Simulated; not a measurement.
# ErB3, PBEsol: a self-consistent calculation at fixed positions

Program: an electronic-structure code (development build), plane waves with its own PAW datasets. The cell is a known structure type with other elements put in, then strained and with its atoms displaced. It was generated, and needn't be a real material.

## Input

Lengths are in Å, energies in eV and positions fractional. Keys for the starting density, mixing and convergence are left out.

```yaml
crystal:
  lattice:
    - [3.409349, 0.069346, 0.001231]
    - [0.069346, 3.336379, 0.01795]
    - [0.001231, 0.01795, 3.387347]
  atoms:
    - { symbol: Er, position: [0.975227, 0.99689, 0.993304] }
    - { symbol: B, position: [0.01424, 0.43493, 0.515172] }
    - { symbol: B, position: [0.467868, 0.944084, 0.533641] }
    - { symbol: B, position: [0.50409, 0.499417, 0.96074] }
kpoints:
  mp_grid: { grid: [5, 5, 5], shift: [0.5, 0.0, 0.5] }
magnetization:
  spin_polarized: false
scf:
  occupations: { method: gaussian, width: 0.0144 }
  lower_state_search: "off"
hamiltonian:
  pseudopotentials: { kind: paw }
  xc: pbesol
basis:
  ecutwfc: 420
```

## Result

- Free energy: -12427.1475 eV per cell, -3106.7869 eV per atom (its zero depends on the PAW datasets)
- Energy extrapolated to zero smearing: -12427.1464 eV per cell
- Valence electrons: 31
- k-points at the start of the run: 63
- Spin: not polarised

Electrons near each atom are the smooth valence density's integral over a sphere (radii in Å: Er 1.40, B 1.15). The spheres may overlap, only waves up to 11 Å⁻¹ are summed, and the values aren't ionic charges.

| Atom | Electrons |
|---|---|
| Er 1 | 21.03 |
| B 2 | 2.73 |
| B 3 | 2.71 |
| B 4 | 2.73 |

Long-wave Fourier components of the smooth valence density, as its integral over the cell times exp(-iG·r), in electrons:

| h k l | d, Å | Re | Im |
|---|---|---|---|
| 1 0 0 | 3.407 | 14.1 | 2.05 |
| 0 0 1 | 3.387 | 14.2 | 1.55 |
| 0 1 0 | 3.334 | 14.1 | 0.18 |
| 1 1 0 | 2.433 | 11.4 | 1.34 |
| 1 0 1 | 2.403 | 11.1 | 2.37 |
| 1 0 -1 | 2.402 | 11.2 | 1.95 |
| 0 1 1 | 2.389 | 11.2 | 0.73 |
| 0 1 -1 | 2.364 | 11.2 | -0.12 |
| 1 -1 0 | 2.336 | 11.1 | 2.08 |
| 1 1 1 | 1.984 | 10.9 | 2.46 |
| 1 1 -1 | 1.969 | 10.8 | 1.67 |
| 1 -1 -1 | 1.929 | 10.6 | 0.69 |
| 1 -1 1 | 1.916 | 10.3 | 1.39 |
| 2 0 0 | 1.704 | 8.20 | 2.47 |

This state isn't known to be the ground state.
